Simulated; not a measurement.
# Sr2CuO2Cl2, r2SCAN with spin-orbit coupling: a self-consistent calculation at fixed positions

Program: an electronic-structure code (development build), plane waves with its own PAW datasets. The cell is strained, with displaced atoms. It was generated, and needn't be a real material.

## Input

Lengths are in Å, energies in eV and positions fractional. Keys for the starting density, mixing and convergence are left out.

```yaml
crystal:
  lattice:
    - [-0.0606, 3.933309, 0.12156]
    - [3.780514, -0.0606, -0.040572]
    - [1.939661, 1.697546, -7.714053]
  atoms:
    - { symbol: Sr, position: [0.392943, 0.382194, 0.213569] }
    - { symbol: Sr, position: [0.624955, 0.638999, 0.776189] }
    - { symbol: Cu, position: [0.989102, 0.990772, 0.024857], spin: 1, spin_axis: [0.23848, 0.20872, -0.94845] }
    - { symbol: O, position: [0.481811, 0.01561, 0.981352] }
    - { symbol: O, position: [0.98226, 0.548013, 0.979929] }
    - { symbol: Cl, position: [0.151216, 0.194474, 0.649262] }
    - { symbol: Cl, position: [0.803115, 0.853728, 0.379351] }
kpoints:
  mp_grid: { grid: [5, 5, 3], shift: [0.0, 0.0, 0.5] }
magnetization:
  noncollinear: true
  spin_orbit: true
scf:
  occupations: { method: fermi_dirac }
hamiltonian:
  pseudopotentials: { kind: paw_fr }
  xc: r2scan
basis:
  ecutwfc: 500
```

## Result

- Free energy: -17044.8332 eV per cell, -2434.9762 eV per atom (its zero depends on the PAW datasets)
- Energy extrapolated to zero smearing: -17044.8178 eV per cell
- Valence electrons: 65
- k-points at the start of the run: 75
- Spin: spinor wavefunctions, with every site's spin moment under 0.01 μB

Electrons near each atom are the smooth valence density's integral over a sphere (radii in Å: Sr 1.40, Cu 1.40, O 0.95, Cl 1.28). The spheres may overlap, only waves up to 11 Å⁻¹ are summed, and the values aren't ionic charges.

| Atom | Electrons |
|---|---|
| Sr 1 | 8.10 |
| Sr 2 | 8.18 |
| Cu 3 | 19.30 |
| O 4 | 5.72 |
| O 5 | 5.75 |
| Cl 6 | 6.34 |
| Cl 7 | 6.30 |

Long-wave Fourier components of the smooth valence density, as the integral over the cell of the density times exp(-iG·r), in electrons:

| h k l | d, Å | Re | Im |
|---|---|---|---|
| 0 0 1 | 7.742 | 24.5 | -0.44 |
| 0 0 2 | 3.871 | 13.0 | -2.95 |
| 1 0 0 | 3.863 | 11.2 | 2.21 |
| 1 0 1 | 3.752 | 9.64 | -0.96 |
| 0 1 1 | 3.688 | 8.91 | -0.97 |
| 0 1 0 | 3.654 | 12.1 | 1.80 |
| 1 0 -1 | 3.221 | 12.2 | 1.13 |
| 0 1 2 | 3.078 | 11.1 | -0.68 |
| 1 0 2 | 3.037 | 11.4 | -3.27 |
| 0 1 -1 | 3.021 | 12.8 | 4.01 |
| 1 -1 0 | 2.765 | 20.2 | -0.57 |
| 1 1 1 | 2.682 | 19.2 | -1.99 |
| 1 -1 -1 | 2.653 | 3.84 | -0.86 |
| 0 0 3 | 2.581 | 19.7 | -4.89 |

This state isn't known to be the ground state.
